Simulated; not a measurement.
# Ni2O4H4, r2SCAN: a self-consistent calculation at fixed positions

Program: an electronic-structure code (development build), plane waves with its own PAW datasets. The cell is a known structure type with other elements put in, at an estimated volume. It was generated, and needn't be a real material.

## Input

Lengths are in Å, energies in eV and positions fractional. Keys for the starting density, mixing and convergence are left out.

```yaml
crystal:
  lattice:
    - [6.05110184, 0.0, 0.0]
    - [-1.51277546, 2.62020425, 0.0]
    - [0.0, 0.0, 4.55997163]
  atoms:
    - { symbol: Ni, position: [0.0, 0.0, 0.0], spin: 2.0 }
    - { symbol: Ni, position: [0.5, 0.0, 0.0], spin: 2.0 }
    - { symbol: O, position: [0.16665, 0.6667, 0.7806], spin: 0.0 }
    - { symbol: O, position: [0.66665, 0.6667, 0.7806], spin: 0.0 }
    - { symbol: O, position: [0.33335, 0.3333, 0.2194], spin: 0.0 }
    - { symbol: O, position: [0.83335, 0.3333, 0.2194], spin: 0.0 }
    - { symbol: H, position: [0.17845, 0.6431, 0.5805], spin: 0.0 }
    - { symbol: H, position: [0.67845, 0.6431, 0.5805], spin: 0.0 }
    - { symbol: H, position: [0.32155, 0.3569, 0.4195], spin: 0.0 }
    - { symbol: H, position: [0.82155, 0.3569, 0.4195], spin: 0.0 }
kpoints:
  mp_grid: { grid: [4, 7, 4], shift: [0.0, 0.5, 0.0] }
magnetization:
  spin_polarized: true
scf:
  occupations: { method: fermi_dirac }
hamiltonian:
  pseudopotentials: { kind: paw }
  xc: r2scan
basis:
  ecutwfc: 500
```

## Result

- Free energy: -14028.7900 eV per cell, -1402.8790 eV per atom (its zero depends on the PAW datasets)
- Energy extrapolated to zero smearing: -14028.7900 eV per cell
- Valence electrons: 64
- k-points at the start of the run: 58
- Spin: collinear
- Total spin moment of the cell: about 4.0 μB

Electrons near each atom are the smooth valence density's integral over a sphere (radii in Å: Ni 1.38, O 0.95, H 0.66). The spheres may overlap, only waves up to 11 Å⁻¹ are summed, and the values aren't ionic charges. The spin moments are the program's own, from other spheres that don't overlap.

| Atom | Electrons | Spin moment, μB |
|---|---|---|
| Ni 1 | 17.93 | 1.66 |
| Ni 2 | 17.93 | 1.66 |
| O 3 | 5.99 | 0.06 |
| O 4 | 5.99 | 0.06 |
| O 5 | 5.99 | 0.06 |
| O 6 | 5.99 | 0.06 |
| H 7 | 1.19 | 0.00 |
| H 8 | 1.19 | 0.00 |
| H 9 | 1.19 | 0.00 |
| H 10 | 1.19 | 0.00 |

Long-wave Fourier components of the smooth valence density, as the integral over the cell of the density times exp(-iG·r), in electrons:

| h k l | d, Å | Re | Im |
|---|---|---|---|
| 0 0 1 | 4.560 | 32.8 | 0.00 |
| 0 1 0 | 2.620 | 15.9 | 0.00 |
| 2 0 0 | 2.620 | 15.9 | 0.00 |
| 2 -1 0 | 2.620 | 16.6 | 0.00 |
| 0 0 2 | 2.280 | 10.3 | 0.00 |
| 0 1 1 | 2.272 | 9.77 | 0.00 |
| 0 1 -1 | 2.272 | 35.4 | 0.00 |
| 2 0 1 | 2.272 | 35.4 | 0.00 |
| 2 0 -1 | 2.272 | 9.77 | 0.00 |
| 2 -1 1 | 2.272 | 9.16 | 0.00 |
| 2 -1 -1 | 2.272 | 35.1 | 0.00 |
| 0 1 2 | 1.720 | 20.3 | 0.00 |
| 0 1 -2 | 1.720 | 24.8 | 0.00 |
| 2 0 2 | 1.720 | 24.8 | 0.00 |

This state isn't known to be the ground state.
